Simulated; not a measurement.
# Ge4Pd4Gd4, r2SCAN: a self-consistent calculation at fixed positions

Program: an electronic-structure code (development build), plane waves with its own PAW datasets. The cell is a slab in vacuum. It was generated, and needn't be a real material.

## Input

Lengths are in Å, energies in eV and positions fractional. Keys for the starting density, mixing and convergence are left out.

```yaml
crystal:
  lattice:
    - [8.167588, 0.0, 0.0]
    - [0.001973, 7.522771, 0.0]
    - [0.0, 0.0, 20.06422778]
  atoms:
    - { symbol: Ge, position: [0.027881, 0.417849, 0.57636047] }
    - { symbol: Ge, position: [0.115773, 0.912656, 0.46386323] }
    - { symbol: Ge, position: [0.691961, 0.100143, 0.48829154] }
    - { symbol: Ge, position: [0.462903, 0.590318, 0.5577909] }
    - { symbol: Pd, position: [0.969449, 0.101617, 0.55654314] }
    - { symbol: Pd, position: [0.172851, 0.603519, 0.47854087] }
    - { symbol: Pd, position: [0.6086, 0.411722, 0.46405917] }
    - { symbol: Pd, position: [0.540377, 0.914053, 0.57634554] }
    - { symbol: Gd, position: [0.82908, 0.698385, 0.51585915] }
    - { symbol: Gd, position: [0.329848, 0.211085, 0.5160725] }
    - { symbol: Gd, position: [0.462055, 0.795298, 0.42363953] }
    - { symbol: Gd, position: [0.968724, 0.301388, 0.42464284] }
kpoints:
  mp_grid: { grid: [3, 3, 1], shift: [0.5, 0.0, 0.0] }
magnetization:
  spin_polarized: false
scf:
  occupations: { method: fermi_dirac }
hamiltonian:
  pseudopotentials: { kind: paw }
  xc: r2scan
efield:
  axis: 3
  dipole_correction: true
  amplitude: -0.001
basis:
  ecutwfc: 500
```

## Result

- Free energy: -82508.2797 eV per cell, -6875.6900 eV per atom (its zero depends on the PAW datasets)
- Energy extrapolated to zero smearing: -82507.9797 eV per cell
- Valence electrons: 200
- k-points at the start of the run: 5
- Spin: not polarised

Electrons near each atom are the smooth valence density's integral over a sphere (radii in Å: Ge 1.40, Pd 1.40, Gd 1.40). The spheres may overlap, only waves up to 11 Å⁻¹ are summed, and the values aren't ionic charges.

| Atom | Electrons |
|---|---|
| Ge 1 | 12.82 |
| Ge 2 | 12.98 |
| Ge 3 | 12.96 |
| Ge 4 | 12.79 |
| Pd 5 | 17.28 |
| Pd 6 | 17.34 |
| Pd 7 | 17.33 |
| Pd 8 | 17.24 |
| Gd 9 | 15.83 |
| Gd 10 | 15.83 |
| Gd 11 | 15.82 |
| Gd 12 | 15.82 |

Long-wave Fourier components of the smooth valence density, as its integral over the cell times exp(-iG·r), in electrons:

| h k l | d, Å | Re | Im |
|---|---|---|---|
| 0 0 1 | 20.064 | -187 | 2.63 |
| 0 0 2 | 10.032 | 151 | -4.50 |
| 1 0 0 | 8.168 | 0.46 | 0.72 |
| 1 0 1 | 7.565 | -2.59 | -0.95 |
| 1 0 -1 | 7.565 | 1.26 | -0.33 |
| 0 1 0 | 7.523 | -2.35 | -0.53 |
| 0 1 1 | 7.044 | 3.09 | 4.51 |
| 0 1 -1 | 7.044 | 1.92 | -3.16 |
| 0 0 3 | 6.688 | -103 | 4.93 |
| 1 0 2 | 6.334 | 4.62 | 0.91 |
| 1 0 -2 | 6.334 | -2.27 | -0.04 |
| 0 1 2 | 6.019 | -4.05 | -8.00 |
| 0 1 -2 | 6.019 | -1.75 | 5.94 |
| 1 1 0 | 5.534 | 1.50 | -19.2 |

This state isn't known to be the ground state.
